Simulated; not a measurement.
# SrVO2F, PBEsol: a self-consistent calculation at fixed positions

Program: an electronic-structure code (development build), plane waves with its own PAW datasets. The cell is a crystal's, with a point defect. It was generated, and needn't be a real material.

## Input

Lengths are in Å, energies in eV and positions fractional. Keys for the starting density, mixing and convergence are left out.

```yaml
crystal:
  lattice:
    - [3.772444, -0.027482, -0.080035]
    - [-0.027482, 3.862966, -0.063219]
    - [-0.080035, -0.063219, 3.789997]
  atoms:
    - { symbol: Sr, position: [0.498145, 0.502733, 0.490094] }
    - { symbol: V, position: [0.999341, 0.013331, 0.040069] }
    - { symbol: O, position: [0.486945, 0.977605, 0.988481] }
    - { symbol: F, position: [0.013867, 0.475055, 0.018015] }
    - { symbol: O, position: [0.012541, 0.986104, 0.528407] }
kpoints:
  mp_grid: { grid: [5, 5, 5], shift: [0.0, 0.5, 0.5] }
magnetization:
  spin_polarized: false
scf:
  occupations: { method: cold, width: 0.1775 }
  lower_state_search: "off"
hamiltonian:
  pseudopotentials: { kind: paw }
  xc: pbesol
basis:
  ecutwfc: 420
```

## Result

- Free energy: -8304.8678 eV per cell, -1660.9736 eV per atom (its zero depends on the PAW datasets)
- Energy extrapolated to zero smearing: -8304.8686 eV per cell
- Valence electrons: 42
- k-points at the start of the run: 63
- Spin: not polarised

Electrons near each atom are the smooth valence density's integral over a sphere (radii in Å: Sr 1.40, V 1.40, O 0.95, F 0.96). The spheres may overlap, only waves up to 11 Å⁻¹ are summed, and the values aren't ionic charges.

| Atom | Electrons |
|---|---|
| Sr 1 | 8.13 |
| V 2 | 13.93 |
| O 3 | 5.75 |
| F 4 | 6.83 |
| O 5 | 5.75 |

Long-wave Fourier components of the smooth valence density, as its integral over the cell times exp(-iG·r), in electrons:

| h k l | d, Å | Re | Im |
|---|---|---|---|
| 0 1 0 | 3.861 | 7.96 | -0.48 |
| 0 0 1 | 3.786 | 9.34 | -2.18 |
| 1 0 0 | 3.770 | 9.55 | -1.36 |
| 0 1 -1 | 2.750 | 7.01 | -1.23 |
| 1 0 -1 | 2.730 | 8.35 | 1.42 |
| 1 -1 0 | 2.718 | 6.75 | 1.62 |
| 1 1 0 | 2.677 | 6.62 | -1.87 |
| 0 1 1 | 2.659 | 5.98 | -1.32 |
| 1 0 1 | 2.616 | 8.04 | -2.14 |
| 1 1 -1 | 2.243 | -7.84 | -0.68 |
| 1 -1 -1 | 2.216 | -8.10 | 3.25 |
| 1 -1 1 | 2.201 | -7.31 | 1.35 |
| 1 1 1 | 2.132 | -7.50 | -2.40 |
| 0 2 0 | 1.931 | 16.7 | 1.48 |

This state isn't known to be the ground state.
